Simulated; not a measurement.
# Ho2Ba2Te8, r2SCAN: a self-consistent calculation at fixed positions

Program: an electronic-structure code (development build), plane waves with its own PAW datasets. The cell is a known structure type with other elements put in, at an estimated volume. It was generated, and needn't be a real material.

## Input

Lengths are in Å, energies in eV and positions fractional. Keys for the starting density, mixing and convergence are left out.

```yaml
crystal:
  lattice:
    - [0.0, 6.342144, 0.0]
    - [5.030931, -3.171072, 6.250422]
    - [5.367005, 3.171072, -6.250422]
  atoms:
    - { symbol: Ho, position: [0.3613, 0.49668, 0.77408] }
    - { symbol: Ho, position: [0.6387, 0.50332, 0.22592] }
    - { symbol: Ba, position: [0.09924, 0.89353, 0.69505] }
    - { symbol: Ba, position: [0.90076, 0.10647, 0.30495] }
    - { symbol: Te, position: [0.39118, 0.23639, 0.95471] }
    - { symbol: Te, position: [0.1095, 0.76361, 0.04529] }
    - { symbol: Te, position: [0.60882, 0.76361, 0.04529] }
    - { symbol: Te, position: [0.8905, 0.23639, 0.95471] }
    - { symbol: Te, position: [0.89949, 0.44992, 0.65094] }
    - { symbol: Te, position: [0.10051, 0.55008, 0.34906] }
    - { symbol: Te, position: [0.38523, 0.21581, 0.44535] }
    - { symbol: Te, position: [0.61477, 0.78419, 0.55465] }
kpoints:
  mp_grid: { grid: [3, 3, 3], shift: [0.0, 0.5, 0.5] }
magnetization:
  spin_polarized: false
scf:
  occupations: { method: fermi_dirac }
  lower_state_search: standard
hamiltonian:
  pseudopotentials: { kind: paw }
  xc: r2scan
basis:
  ecutwfc: 500
```

## Result

- Free energy: -90559.2197 eV per cell, -7546.6016 eV per atom (its zero depends on the PAW datasets)
- Energy extrapolated to zero smearing: -90558.8075 eV per cell
- Valence electrons: 190
- k-points at the start of the run: 14 (the crystal's symmetry wasn't imposed)
- Spin: not polarised

Electrons near each atom are the smooth valence density's integral over a sphere (radii in Å: Ho 1.40, Ba 1.40, Te 1.40). The spheres may overlap, only waves up to 11 Å⁻¹ are summed, and the values aren't ionic charges.

| Atom | Electrons |
|---|---|
| Ho 1 | 18.78 |
| Ho 2 | 18.78 |
| Ba 3 | 7.36 |
| Ba 4 | 7.36 |
| Te 5 | 14.08 |
| Te 6 | 14.08 |
| Te 7 | 14.08 |
| Te 8 | 14.08 |
| Te 9 | 14.12 |
| Te 10 | 14.12 |
| Te 11 | 14.20 |
| Te 12 | 14.20 |

Long-wave Fourier components of the smooth valence density, as its integral over the cell times exp(-iG·r), in electrons:

| h k l | d, Å | Re | Im |
|---|---|---|---|
| 0 0 1 | 8.100 | 11.6 | 0.00 |
| 0 1 0 | 7.889 | -42.2 | 0.00 |
| 0 1 -1 | 6.250 | -0.52 | 0.00 |
| 1 0 0 | 5.656 | -10.5 | 0.00 |
| 1 -1 1 | 5.656 | -10.5 | 0.00 |
| 1 0 1 | 5.414 | 14.8 | 0.01 |
| 1 -1 0 | 5.414 | 14.8 | 0.01 |
| 0 1 1 | 5.197 | 10.3 | 0.00 |
| 1 0 -1 | 4.121 | -14.0 | -0.01 |
| 1 -1 2 | 4.121 | -14.0 | -0.01 |
| 1 1 0 | 4.064 | -2.16 | 0.01 |
| 1 -2 1 | 4.064 | -2.16 | 0.01 |
| 0 0 2 | 4.050 | 11.2 | 0.00 |
| 0 2 0 | 3.944 | -13.8 | 0.00 |

This state isn't known to be the ground state.
